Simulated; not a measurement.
# Zn2Br4, a composed functional: a self-consistent calculation at fixed positions

Program: an electronic-structure code (development build), plane waves with its own PAW datasets. The cell is strained, with displaced atoms. It was generated, and needn't be a real material.

## Input

Lengths are in Å, energies in eV and positions fractional. Keys for the starting density, mixing and convergence are left out.

```yaml
crystal:
  lattice:
    - [5.773083, 3.391103, -0.035958]
    - [-1.951931, 3.438856, 0.075807]
    - [-0.075218, -2.19658, 5.96389]
  atoms:
    - { symbol: Zn, position: [0.993345, 0.018952, 0.023315] }
    - { symbol: Zn, position: [0.472975, 0.564397, 0.003883] }
    - { symbol: Br, position: [0.133102, 0.390739, 0.767099] }
    - { symbol: Br, position: [0.611334, 0.854592, 0.774571] }
    - { symbol: Br, position: [0.403647, 0.145011, 0.269374] }
    - { symbol: Br, position: [0.868098, 0.662044, 0.2405] }
kpoints:
  mp_grid: { grid: [3, 5, 3], shift: [0.5, 0.5, 0.5] }
magnetization:
  spin_polarized: false
scf:
  occupations: { method: fermi_dirac }
  lower_state_search: "off"
hamiltonian:
  pseudopotentials: { kind: paw }
  xc: { exchange: r2scan, correlation: pbe }
basis:
  ecutwfc: 500
```

## Result

- Free energy: -17825.5240 eV per cell, -2970.9207 eV per atom (its zero depends on the PAW datasets)
- Energy extrapolated to zero smearing: -17825.5240 eV per cell
- Valence electrons: 52
- k-points at the start of the run: 23
- Spin: not polarised

Electrons near each atom are the smooth valence density's integral over a sphere (radii in Å: Zn 1.40, Br 1.40). The spheres may overlap, only waves up to 11 Å⁻¹ are summed, and the values aren't ionic charges.

| Atom | Electrons |
|---|---|
| Zn 1 | 10.82 |
| Zn 2 | 11.06 |
| Br 3 | 6.12 |
| Br 4 | 6.16 |
| Br 5 | 6.11 |
| Br 6 | 6.14 |

Long-wave Fourier components of the smooth valence density, as its integral over the cell times exp(-iG·r), in electrons:

| h k l | d, Å | Re | Im |
|---|---|---|---|
| 1 0 0 | 6.568 | -1.32 | -0.97 |
| 0 0 1 | 5.992 | 22.2 | -1.85 |
| 1 0 -1 | 4.928 | -0.88 | 0.38 |
| 1 0 1 | 4.053 | 1.56 | -1.59 |
| 0 1 0 | 3.797 | 0.38 | 3.50 |
| 0 1 -1 | 3.709 | 0.62 | 5.48 |
| 1 1 -1 | 3.348 | 14.7 | -1.30 |
| 1 -1 0 | 3.346 | 16.8 | 6.31 |
| 2 0 0 | 3.284 | 18.0 | 3.48 |
| 1 1 0 | 3.232 | 4.25 | -1.30 |
| 2 0 -1 | 3.148 | 4.08 | 4.68 |
| 1 -1 1 | 3.124 | 3.75 | 4.96 |
| 0 0 2 | 2.996 | 5.36 | -1.01 |
| 1 0 -2 | 2.950 | -0.24 | 1.78 |

This state isn't known to be the ground state.
